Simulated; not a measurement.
# Mo3Sb6, PBEsol: a self-consistent calculation at fixed positions

Program: an electronic-structure code (development build), plane waves with its own PAW datasets. The cell is a known structure type with other elements put in, at an estimated volume. It was generated, and needn't be a real material.

## Input

Lengths are in Å, energies in eV and positions fractional. Keys for the starting density, mixing and convergence are left out.

```yaml
crystal:
  lattice:
    - [2.79034675, 4.8330182, 0.0]
    - [-2.79034675, 4.8330182, 0.0]
    - [0.0, 0.0, 8.61079323]
  atoms:
    - { symbol: Mo, position: [0.5, 0.5, 0.5] }
    - { symbol: Mo, position: [0.5, 0.0, 0.83333] }
    - { symbol: Mo, position: [0.0, 0.5, 0.16667] }
    - { symbol: Sb, position: [0.167, 0.167, 0.5] }
    - { symbol: Sb, position: [0.833, 0.334, 0.83333] }
    - { symbol: Sb, position: [0.666, 0.167, 0.16667] }
    - { symbol: Sb, position: [0.833, 0.833, 0.5] }
    - { symbol: Sb, position: [0.167, 0.666, 0.83333] }
    - { symbol: Sb, position: [0.334, 0.833, 0.16667] }
kpoints:
  mp_grid: { grid: [4, 4, 2], shift: [0.0, 0.0, 0.5] }
magnetization:
  spin_polarized: false
scf:
  occupations: { method: fermi_dirac }
  lower_state_search: "off"
hamiltonian:
  pseudopotentials: { kind: paw }
  xc: pbesol
basis:
  ecutwfc: 420
```

## Result

- Free energy: -53133.8260 eV per cell, -5903.7584 eV per atom (its zero depends on the PAW datasets)
- Energy extrapolated to zero smearing: -53133.6422 eV per cell
- Valence electrons: 132
- k-points at the start of the run: 4
- Spin: not polarised

Electrons near each atom are the smooth valence density's integral over a sphere (radii in Å: Mo 1.40, Sb 1.40). The spheres may overlap, only waves up to 11 Å⁻¹ are summed, and the values aren't ionic charges.

| Atom | Electrons |
|---|---|
| Mo 1 | 12.16 |
| Mo 2 | 12.16 |
| Mo 3 | 12.16 |
| Sb 4 | 12.96 |
| Sb 5 | 12.97 |
| Sb 6 | 12.97 |
| Sb 7 | 12.96 |
| Sb 8 | 12.97 |
| Sb 9 | 12.97 |

Long-wave Fourier components of the smooth valence density, as its integral over the cell times exp(-iG·r), in electrons:

| h k l | d, Å | Re | Im |
|---|---|---|---|
| 0 1 0 | 4.833 | 0.81 | 0.00 |
| 1 0 0 | 4.833 | 0.81 | 0.00 |
| 1 1 0 | 4.833 | 0.81 | 0.00 |
| 0 1 1 | 4.215 | -1.04 | -1.80 |
| 0 1 -1 | 4.215 | -1.04 | 1.80 |
| 1 0 1 | 4.215 | -1.04 | 1.80 |
| 1 0 -1 | 4.215 | -1.04 | -1.80 |
| 1 1 1 | 4.215 | 2.07 | 0.00 |
| 1 1 -1 | 4.215 | 2.07 | 0.00 |
| 0 1 2 | 3.215 | 1.17 | -2.02 |
| 0 1 -2 | 3.215 | 1.17 | 2.02 |
| 1 0 2 | 3.215 | 1.17 | 2.02 |
| 1 0 -2 | 3.215 | 1.17 | -2.02 |
| 1 1 2 | 3.215 | -2.33 | 0.00 |

This state isn't known to be the ground state.
